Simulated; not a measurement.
# Zn2Br4YH2, a composed functional: a self-consistent calculation at fixed positions

Program: an electronic-structure code (development build), plane waves with its own PAW datasets. The cell is a stack of two films. It was generated, and needn't be a real material.

## Input

Lengths are in Å, energies in eV and positions fractional. Keys for the starting density, mixing and convergence are left out.

```yaml
crystal:
  lattice:
    - [3.920436, -0.036741, 0.068611]
    - [0.057268, -5.898024, -0.022948]
    - [0.175046, 0.037562, 9.639764]
  atoms:
    - { symbol: Zn, position: [0.978331, 0.818062, 0.282567] }
    - { symbol: Zn, position: [0.446123, 0.622023, 0.662163] }
    - { symbol: Br, position: [0.453906, 0.634977, 0.096009] }
    - { symbol: Br, position: [0.98061, 0.471285, 0.467765] }
    - { symbol: Br, position: [0.968785, 0.157166, 0.096144] }
    - { symbol: Br, position: [0.458963, 0.954162, 0.471785] }
    - { symbol: "Y", position: [0.587076, 0.570849, 0.89369] }
    - { symbol: H, position: [0.016102, 0.809739, 0.901406] }
    - { symbol: H, position: [0.028029, 0.313705, 0.895926] }
kpoints:
  mp_grid: { grid: [5, 3, 2], shift: [0.0, 0.5, 0.5] }
magnetization:
  spin_polarized: false
scf:
  occupations: { method: cold, width: 0.0288 }
  lower_state_search: "off"
hamiltonian:
  pseudopotentials: { kind: paw }
  xc: { exchange: rpbe, correlation: pbe }
basis:
  ecutwfc: 420
```

## Result

- Free energy: -21691.6591 eV per cell, -2410.1843 eV per atom (its zero depends on the PAW datasets)
- Energy extrapolated to zero smearing: -21691.6587 eV per cell
- Valence electrons: 65
- k-points at the start of the run: 15
- Spin: not polarised

Electrons near each atom are the smooth valence density's integral over a sphere (radii in Å: Zn 1.40, Br 1.40, Y 1.40, H 0.66). The spheres may overlap, only waves up to 11 Å⁻¹ are summed, and the values aren't ionic charges.

| Atom | Electrons |
|---|---|
| Zn 1 | 10.83 |
| Zn 2 | 11.12 |
| Br 3 | 6.65 |
| Br 4 | 6.03 |
| Br 5 | 6.01 |
| Br 6 | 6.05 |
| Y 7 | 9.57 |
| H 8 | 0.61 |
| H 9 | 0.59 |

Long-wave Fourier components of the smooth valence density, as its integral over the cell times exp(-iG·r), in electrons:

| h k l | d, Å | Re | Im |
|---|---|---|---|
| 0 0 1 | 9.635 | -1.00 | -3.82 |
| 0 1 0 | 5.897 | -11.8 | 20.9 |
| 0 1 -1 | 5.048 | -3.55 | 10.8 |
| 0 1 1 | 5.011 | -2.40 | -18.3 |
| 0 0 2 | 4.817 | 1.39 | -1.26 |
| 1 0 0 | 3.918 | -3.36 | 0.42 |
| 0 1 -2 | 3.746 | -1.02 | -11.3 |
| 0 1 2 | 3.716 | -2.89 | -7.68 |
| 1 0 1 | 3.675 | 1.45 | -14.8 |
| 1 0 -1 | 3.585 | -1.95 | 22.5 |
| 1 1 0 | 3.293 | 12.9 | -6.95 |
| 1 -1 0 | 3.235 | 10.5 | 6.12 |
| 0 0 3 | 3.212 | 3.78 | 4.40 |
| 1 1 1 | 3.140 | 18.6 | 0.40 |

This state isn't known to be the ground state.
